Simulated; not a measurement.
# Cr2, r2SCAN: a self-consistent calculation at fixed positions

Program: an electronic-structure code (development build), plane waves with its own PAW datasets. The cell is a known structure type with other elements put in, at an estimated volume. It was generated, and needn't be a real material.

## Input

Lengths are in Å, energies in eV and positions fractional. Keys for the starting density, mixing and convergence are left out.

```yaml
crystal:
  lattice:
    - [1.306252, 2.262494, 0.0]
    - [-1.306252, 2.262494, 0.0]
    - [0.0, 0.0, 4.096481]
  atoms:
    - { symbol: Cr, position: [0.33333, 0.33334, 0.25] }
    - { symbol: Cr, position: [0.66666, 0.66667, 0.75] }
kpoints:
  mp_grid: { grid: [8, 8, 5], shift: [0.0, 0.0, 0.0] }
magnetization:
  spin_polarized: false
scf:
  occupations: { method: fermi_dirac }
  lower_state_search: "off"
hamiltonian:
  pseudopotentials: { kind: paw }
  xc: r2scan
basis:
  ecutwfc: 500
```

## Result

- Free energy: -6763.7745 eV per cell, -3381.8873 eV per atom (its zero depends on the PAW datasets)
- Energy extrapolated to zero smearing: -6763.7024 eV per cell
- Valence electrons: 28
- k-points at the start of the run: 30
- Spin: not polarised

Electrons near each atom are the smooth valence density's integral over a sphere (radii in Å: Cr 1.40). The spheres may overlap, only waves up to 11 Å⁻¹ are summed, and the values aren't ionic charges.

| Atom | Electrons |
|---|---|
| Cr 1 | 13.84 |
| Cr 2 | 13.84 |

Long-wave Fourier components of the smooth valence density, as its integral over the cell times exp(-iG·r), in electrons:

| h k l | d, Å | Re | Im |
|---|---|---|---|
| 0 1 0 | 2.263 | -7.46 | 0.00 |
| 1 0 0 | 2.263 | -7.46 | 0.00 |
| 1 1 0 | 2.263 | -7.46 | 0.00 |
| 0 0 2 | 2.048 | -13.4 | 0.00 |
| 0 1 1 | 1.980 | -11.2 | 0.00 |
| 0 1 -1 | 1.980 | 11.2 | 0.00 |
| 1 0 1 | 1.980 | -11.2 | 0.00 |
| 1 0 -1 | 1.980 | 11.2 | 0.00 |
| 1 1 1 | 1.980 | 11.2 | 0.00 |
| 1 1 -1 | 1.980 | -11.2 | 0.00 |
| 0 1 2 | 1.518 | 4.57 | 0.00 |
| 0 1 -2 | 1.518 | 4.57 | 0.00 |
| 1 0 2 | 1.518 | 4.57 | 0.00 |
| 1 0 -2 | 1.518 | 4.57 | 0.00 |

This state isn't known to be the ground state.
